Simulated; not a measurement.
# BrYO4Os2, PBE +U: a self-consistent calculation at fixed positions

Program: an electronic-structure code (development build), plane waves with its own PAW datasets. The cell is a known structure type with other elements put in, at an estimated volume. It was generated, and needn't be a real material.

## Input

Lengths are in Å, energies in eV and positions fractional. Keys for the starting density, mixing and convergence are left out.

```yaml
crystal:
  lattice:
    - [3.573914, 0.0, 0.0]
    - [0.0, 3.573914, 0.0]
    - [0.0, 0.0, 8.448776]
  atoms:
    - { symbol: Br, position: [0.0, 0.0, 0.5], spin: 0.0 }
    - { symbol: "Y", position: [0.0, 0.0, 0.0], spin: 0.0 }
    - { symbol: O, position: [0.5, 0.0, 0.85], spin: 0.0 }
    - { symbol: O, position: [0.0, 0.5, 0.85], spin: 0.0 }
    - { symbol: O, position: [0.5, 0.0, 0.15], spin: 0.0 }
    - { symbol: O, position: [0.0, 0.5, 0.15], spin: 0.0 }
    - { symbol: Os, position: [0.5, 0.5, 0.728], spin: 2.0 }
    - { symbol: Os, position: [0.5, 0.5, 0.272], spin: -2.0 }
kpoints:
  mp_grid: { grid: [5, 5, 2], shift: [0.5, 0.5, 0.5] }
magnetization:
  spin_polarized: true
scf:
  occupations: { method: fermi_dirac }
hamiltonian:
  pseudopotentials: { kind: paw }
  xc: pbe
  hubbard:
    projectors: all-electron-ortho-atomic
    sites:
      - { species: Os, l: d, u_eff: 3.25 }
      - { species: O, l: p, u_eff: 0.0 }
    v: [{ species: [Os, O], l: [d, p], v: 0.54, r_cut: 2.476 }]
basis:
  ecutwfc: 420
```

## Result

- Free energy: -31662.0825 eV per cell, -3957.7603 eV per atom (its zero depends on the PAW datasets)
- Energy extrapolated to zero smearing: -31662.0454 eV per cell
- Valence electrons: 74
- k-points at the start of the run: 6
- Spin: collinear
- Total spin moment of the cell: about 0.0 μB

Electrons near each atom are the smooth valence density's integral over a sphere (radii in Å: Br 1.40, Y 1.40, O 0.95, Os 1.40). The spheres may overlap, only waves up to 11 Å⁻¹ are summed, and the values aren't ionic charges. The spin moments are the program's own, from other spheres that don't overlap.

| Atom | Electrons | Spin moment, μB |
|---|---|---|
| Br 1 | 6.01 | 0.00 |
| Y 2 | 9.54 | 0.00 |
| O 3 | 5.79 | -0.04 |
| O 4 | 5.79 | -0.04 |
| O 5 | 5.79 | 0.04 |
| O 6 | 5.79 | 0.04 |
| Os 7 | 14.75 | 0.68 |
| Os 8 | 14.75 | -0.68 |

Long-wave Fourier components of the smooth valence density, as its integral over the cell times exp(-iG·r), in electrons:

| h k l | d, Å | Re | Im |
|---|---|---|---|
| 0 0 1 | 8.449 | 13.1 | 0.00 |
| 0 0 2 | 4.224 | -17.2 | 0.00 |
| 0 1 0 | 3.574 | -10.8 | 0.00 |
| 1 0 0 | 3.574 | -10.8 | 0.00 |
| 0 1 1 | 3.292 | 5.36 | 0.00 |
| 0 1 -1 | 3.292 | 5.36 | 0.00 |
| 1 0 1 | 3.292 | 5.36 | 0.00 |
| 1 0 -1 | 3.292 | 5.36 | 0.00 |
| 0 0 3 | 2.816 | -7.33 | 0.00 |
| 0 1 2 | 2.728 | 22.7 | 0.00 |
| 0 1 -2 | 2.728 | 22.7 | 0.00 |
| 1 0 2 | 2.728 | 22.7 | 0.00 |
| 1 0 -2 | 2.728 | 22.7 | 0.00 |
| 1 1 0 | 2.527 | 5.54 | 0.00 |

This state isn't known to be the ground state.
